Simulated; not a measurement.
# BrClF, revPBE0: a self-consistent calculation at fixed positions

Program: an electronic-structure code (development build), plane waves with its own PAW datasets. The system is an isolated atom, molecule or cluster in a periodic box.

## Input

Lengths are in Å, energies in eV and positions fractional. Keys for the starting density, mixing and convergence are left out.

```yaml
crystal:
  lattice:
    - [12.450782, 0.0, 0.0]
    - [0.0, 12.450782, 0.0]
    - [0.0, 0.0, 12.450782]
  atoms:
    - { symbol: Br, position: [0.5, 0.5, 0.5], spin: 0.3333 }
    - { symbol: Cl, position: [0.5, 0.5, 0.677979817], spin: 0.3333 }
    - { symbol: F, position: [0.5, 0.5, 0.360944921], spin: 0.3333 }
kpoints:
  mp_grid: { grid: [1, 1, 1], shift: [0, 0, 0] }
magnetization:
  spin_polarized: true
scf:
  occupations: { method: fermi_dirac, width: 0.0615 }
hamiltonian:
  pseudopotentials: { kind: paw }
  xc: revpbe0
basis:
  ecutwfc: 420
```

## Result

- Free energy: -4677.2950 eV per cell, -1559.0983 eV per atom (its zero depends on the PAW datasets)
- Energy extrapolated to zero smearing: -4677.2950 eV per cell
- Valence electrons: 21
- k-points at the start of the run: 1
- Spin: collinear
- Total spin moment of the cell: about 1.0 μB

Electrons near each atom are the smooth valence density's integral over a sphere (radii in Å: Br 1.40, Cl 1.28, F 0.96). The spheres may overlap, only waves up to 11 Å⁻¹ are summed, and the values aren't ionic charges. The spin moments are the program's own, from other spheres that don't overlap.

| Atom | Electrons | Spin moment, μB |
|---|---|---|
| Br 1 | 6.54 | 0.16 |
| Cl 2 | 6.15 | 0.26 |
| F 3 | 6.76 | 0.11 |

Long-wave Fourier components of the smooth valence density, as its integral over the cell times exp(-iG·r), in electrons:

| h k l | d, Å | Re | Im |
|---|---|---|---|
| 0 0 1 | 12.451 | -13.9 | 0.71 |
| 0 1 0 | 12.451 | -20.2 | 0.00 |
| 1 0 0 | 12.451 | -20.2 | 0.00 |
| 0 1 1 | 8.804 | 13.3 | -0.55 |
| 0 1 -1 | 8.804 | 13.3 | 0.55 |
| 1 0 1 | 8.804 | 13.3 | -0.53 |
| 1 0 -1 | 8.804 | 13.3 | 0.53 |
| 1 1 0 | 8.804 | 19.5 | 0.00 |
| 1 -1 0 | 8.804 | 19.5 | 0.00 |
| 1 1 1 | 7.189 | -12.8 | 0.38 |
| 1 1 -1 | 7.189 | -12.8 | -0.38 |
| 1 -1 1 | 7.189 | -12.8 | 0.38 |
| 1 -1 -1 | 7.189 | -12.8 | -0.38 |
| 0 0 2 | 6.225 | 0.52 | 1.82 |

This state isn't known to be the ground state.
